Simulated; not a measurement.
# Pb2I2C2, a composed functional: a self-consistent calculation at fixed positions

Program: an electronic-structure code (development build), plane waves with its own PAW datasets. The cell is a known structure type with other elements put in, then strained and with its atoms displaced. It was generated, and needn't be a real material.

## Input

Lengths are in Å, energies in eV and positions fractional. Keys for the starting density, mixing and convergence are left out.

```yaml
crystal:
  lattice:
    - [4.095787, 0.040398, -0.017592]
    - [0.040398, 4.065811, -0.008831]
    - [-0.036535, -0.01834, 8.403362]
  atoms:
    - { symbol: Pb, position: [0.247489, 0.227881, 0.155118] }
    - { symbol: Pb, position: [0.803414, 0.73105, 0.831919] }
    - { symbol: I, position: [0.272933, 0.244505, 0.634059] }
    - { symbol: I, position: [0.731614, 0.70005, 0.339664] }
    - { symbol: C, position: [0.723576, 0.293559, 0.989905] }
    - { symbol: C, position: [0.203861, 0.797004, 0.023996] }
kpoints:
  mp_grid: { grid: [3, 3, 1], shift: [0, 0, 0] }
magnetization:
  spin_polarized: false
scf:
  occupations: { method: fermi_dirac }
hamiltonian:
  pseudopotentials: { kind: paw }
  xc:
    exchange: pbe
    correlation: pbe
    exx: { coeff: 0.316, omega: 0.234 }
basis:
  ecutwfc: 420
```

## Result

The hybrid ran on the mesh above. Its free energy and density were then corrected to a 5×5×2 mesh, by adding the change that a PBE run showed between the two meshes.

- Free energy: -39350.8997 eV per cell, -6558.4833 eV per atom (its zero depends on the PAW datasets)
- Valence electrons: 70
- k-points at the start of the run: 5
- Spin: not polarised

Electrons near each atom are the smooth valence density's integral over a sphere (radii in Å: Pb 1.40, I 1.40, C 1.06). The spheres may overlap, only waves up to 11 Å⁻¹ are summed, and the values aren't ionic charges.

| Atom | Electrons |
|---|---|
| Pb 1 | 12.09 |
| Pb 2 | 12.01 |
| I 3 | 15.08 |
| I 4 | 15.09 |
| C 5 | 3.33 |
| C 6 | 3.44 |

Long-wave Fourier components of the smooth valence density, as its integral over the cell times exp(-iG·r), in electrons:

| h k l | d, Å | Re | Im |
|---|---|---|---|
| 0 0 1 | 8.403 | 1.83 | -1.32 |
| 0 0 2 | 4.202 | -9.74 | -2.41 |
| 1 0 0 | 4.095 | 0.41 | -0.39 |
| 0 1 0 | 4.065 | -3.19 | -0.56 |
| 1 0 -1 | 3.694 | 0.34 | -1.44 |
| 1 0 1 | 3.669 | 7.05 | 2.92 |
| 0 1 -1 | 3.666 | -1.98 | -0.07 |
| 0 1 1 | 3.653 | 5.80 | 2.54 |
| 1 0 -2 | 2.945 | 31.9 | -6.02 |
| 0 1 -2 | 2.928 | 31.7 | 0.99 |
| 1 0 2 | 2.920 | -32.4 | -1.75 |
| 0 1 2 | 2.915 | -28.8 | -9.08 |
| 1 1 0 | 2.914 | -28.5 | -2.83 |
| 1 -1 0 | 2.857 | 28.6 | -9.69 |

This state isn't known to be the ground state.
